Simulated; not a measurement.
# Si4S4Co4, r2SCAN: a self-consistent calculation at fixed positions

Program: an electronic-structure code (development build), plane waves with its own PAW datasets. The cell is a known structure type with other elements put in, at an estimated volume. It was generated, and needn't be a real material.

## Input

Lengths are in Å, energies in eV and positions fractional. Keys for the starting density, mixing and convergence are left out.

```yaml
crystal:
  lattice:
    - [3.36802778, 3.36802778, 0.0]
    - [3.36802778, -3.36802778, 0.0]
    - [0.0, 0.0, 7.65633249]
  atoms:
    - { symbol: Si, position: [0.0, 0.0, 0.0], spin: 0.0 }
    - { symbol: Si, position: [0.5, 0.5, 0.0], spin: 0.0 }
    - { symbol: Si, position: [0.0, 0.5, 0.0], spin: 0.0 }
    - { symbol: Si, position: [0.5, 0.0, 0.0], spin: 0.0 }
    - { symbol: S, position: [0.25, 0.75, 0.622], spin: 0.0 }
    - { symbol: S, position: [0.75, 0.25, 0.622], spin: 0.0 }
    - { symbol: S, position: [0.25, 0.25, 0.378], spin: 0.0 }
    - { symbol: S, position: [0.75, 0.75, 0.378], spin: 0.0 }
    - { symbol: Co, position: [0.25, 0.75, 0.271], spin: 3.0 }
    - { symbol: Co, position: [0.75, 0.25, 0.271], spin: -3.0 }
    - { symbol: Co, position: [0.25, 0.25, 0.729], spin: 3.0 }
    - { symbol: Co, position: [0.75, 0.75, 0.729], spin: -3.0 }
kpoints:
  mp_grid: { grid: [4, 4, 3], shift: [0.5, 0.5, 0.5] }
magnetization:
  spin_polarized: true
scf:
  occupations: { method: fermi_dirac }
hamiltonian:
  pseudopotentials: { kind: paw }
  xc: r2scan
basis:
  ecutwfc: 500
```

## Result

- Free energy: -26702.6178 eV per cell, -2225.2182 eV per atom (its zero depends on the PAW datasets)
- Energy extrapolated to zero smearing: -26702.4921 eV per cell
- Valence electrons: 108
- k-points at the start of the run: 8
- Spin: collinear
- Total spin moment of the cell: about 0.0 μB

Electrons near each atom are the smooth valence density's integral over a sphere (radii in Å: Si 1.40, S 1.32, Co 1.39). The spheres may overlap, only waves up to 11 Å⁻¹ are summed, and the values aren't ionic charges. The spin moments are the program's own, from other spheres that don't overlap.

| Atom | Electrons | Spin moment, μB |
|---|---|---|
| Si 1 | 3.71 | 0.00 |
| Si 2 | 3.71 | 0.00 |
| Si 3 | 3.71 | 0.00 |
| Si 4 | 3.71 | 0.00 |
| S 5 | 5.32 | 0.04 |
| S 6 | 5.32 | -0.04 |
| S 7 | 5.32 | 0.04 |
| S 8 | 5.32 | -0.04 |
| Co 9 | 16.39 | 2.01 |
| Co 10 | 16.39 | -2.01 |
| Co 11 | 16.39 | 2.01 |
| Co 12 | 16.39 | -2.01 |

Long-wave Fourier components of the smooth valence density, as its integral over the cell times exp(-iG·r), in electrons:

| h k l | d, Å | Re | Im |
|---|---|---|---|
| 0 0 1 | 7.656 | -10.6 | 0.00 |
| 0 0 2 | 3.828 | -45.9 | 0.00 |
| 1 1 1 | 3.083 | 0.00 | -42.8 |
| 1 1 -1 | 3.083 | 0.00 | 42.8 |
| 1 -1 1 | 3.083 | 0.00 | 42.8 |
| 1 -1 -1 | 3.083 | 0.00 | -42.8 |
| 0 0 3 | 2.552 | 25.0 | 0.00 |
| 1 1 2 | 2.529 | 0.00 | 4.38 |
| 1 1 -2 | 2.529 | 0.00 | -4.38 |
| 1 -1 2 | 2.529 | 0.00 | -4.38 |
| 1 -1 -2 | 2.529 | 0.00 | 4.38 |
| 0 2 0 | 2.382 | -48.4 | 0.00 |
| 2 0 0 | 2.382 | -48.3 | 0.00 |
| 0 2 1 | 2.274 | 10.3 | 0.00 |

This state isn't known to be the ground state.
